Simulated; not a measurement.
# DyBaFe2Li5, r2SCAN +U: a self-consistent calculation at fixed positions

Program: an electronic-structure code (development build), plane waves with its own PAW datasets. The cell is a known structure type with other elements put in, at an estimated volume. It was generated, and needn't be a real material.

## Input

Lengths are in Å, energies in eV and positions fractional. Keys for the starting density, mixing and convergence are left out.

```yaml
crystal:
  lattice:
    - [4.13357146, 0.0, 0.0]
    - [0.0, 4.12874826, 0.0]
    - [0.0, 0.0, 7.96310103]
  atoms:
    - { symbol: Dy, position: [0.0, 0.0, 0.5], spin: 5.0 }
    - { symbol: Ba, position: [0.0, 0.0, 0.0] }
    - { symbol: Fe, position: [0.5, 0.5, 0.2634], spin: -4.0 }
    - { symbol: Fe, position: [0.5, 0.5, 0.7366], spin: 4.0 }
    - { symbol: Li, position: [0.5, 0.5, 0.0] }
    - { symbol: Li, position: [0.5, 0.0, 0.3153] }
    - { symbol: Li, position: [0.5, 0.0, 0.6847] }
    - { symbol: Li, position: [0.0, 0.5, 0.3121] }
    - { symbol: Li, position: [0.0, 0.5, 0.6879] }
kpoints:
  mp_grid: { grid: [4, 4, 3], shift: [0.5, 0.0, 0.0] }
magnetization:
  spin_polarized: true
scf:
  occupations: { method: fermi_dirac }
hamiltonian:
  pseudopotentials: { kind: paw }
  xc: r2scan
  hubbard:
    projectors: all-electron-ortho-atomic
    sites:
      - { species: Dy, l: f, u_eff: 4.7 }
      - { species: Fe, l: d, u_eff: 4.0 }
basis:
  ecutwfc: 500
```

## Result

- Free energy: -26566.1325 eV per cell, -2951.7925 eV per atom (its zero depends on the PAW datasets)
- Energy extrapolated to zero smearing: -26566.0618 eV per cell
- Valence electrons: 77
- k-points at the start of the run: 24 (the crystal's symmetry wasn't imposed)
- Spin: collinear
- Total spin moment of the cell: about 7.4 μB

Electrons near each atom are the smooth valence density's integral over a sphere (radii in Å: Dy 1.40, Ba 1.40, Fe 1.40, Li 1.40). The spheres may overlap, only waves up to 11 Å⁻¹ are summed, and the values aren't ionic charges. The spin moments are the program's own, from other spheres that don't overlap.

| Atom | Electrons | Spin moment, μB |
|---|---|---|
| Dy 1 | 18.02 | 5.44 |
| Ba 2 | 7.51 | 0.04 |
| Fe 3 | 15.57 | -2.55 |
| Fe 4 | 15.57 | 2.60 |
| Li 5 | 3.45 | 0.01 |
| Li 6 | 3.66 | 0.06 |
| Li 7 | 3.65 | 0.09 |
| Li 8 | 3.66 | 0.06 |
| Li 9 | 3.64 | 0.09 |

Long-wave Fourier components of the smooth valence density, as its integral over the cell times exp(-iG·r), in electrons:

| h k l | d, Å | Re | Im |
|---|---|---|---|
| 0 0 1 | 7.963 | -14.2 | -0.01 |
| 1 0 0 | 4.134 | -8.14 | -0.02 |
| 0 1 0 | 4.129 | -8.13 | 0.01 |
| 0 0 2 | 3.982 | -9.84 | 0.03 |
| 1 0 1 | 3.669 | -9.38 | 0.01 |
| 1 0 -1 | 3.669 | -9.38 | 0.01 |
| 0 1 1 | 3.665 | -9.53 | -0.01 |
| 0 1 -1 | 3.665 | -9.51 | 0.00 |
| 1 1 0 | 2.921 | 32.6 | -0.01 |
| 1 -1 0 | 2.921 | 32.6 | 0.00 |
| 1 0 2 | 2.868 | 35.2 | 0.01 |
| 1 0 -2 | 2.868 | 35.2 | -0.01 |
| 0 1 2 | 2.866 | 35.4 | -0.01 |
| 0 1 -2 | 2.866 | 35.4 | 0.00 |

This state isn't known to be the ground state. An open f shell has many self-consistent states, and a run often ends in a higher one.
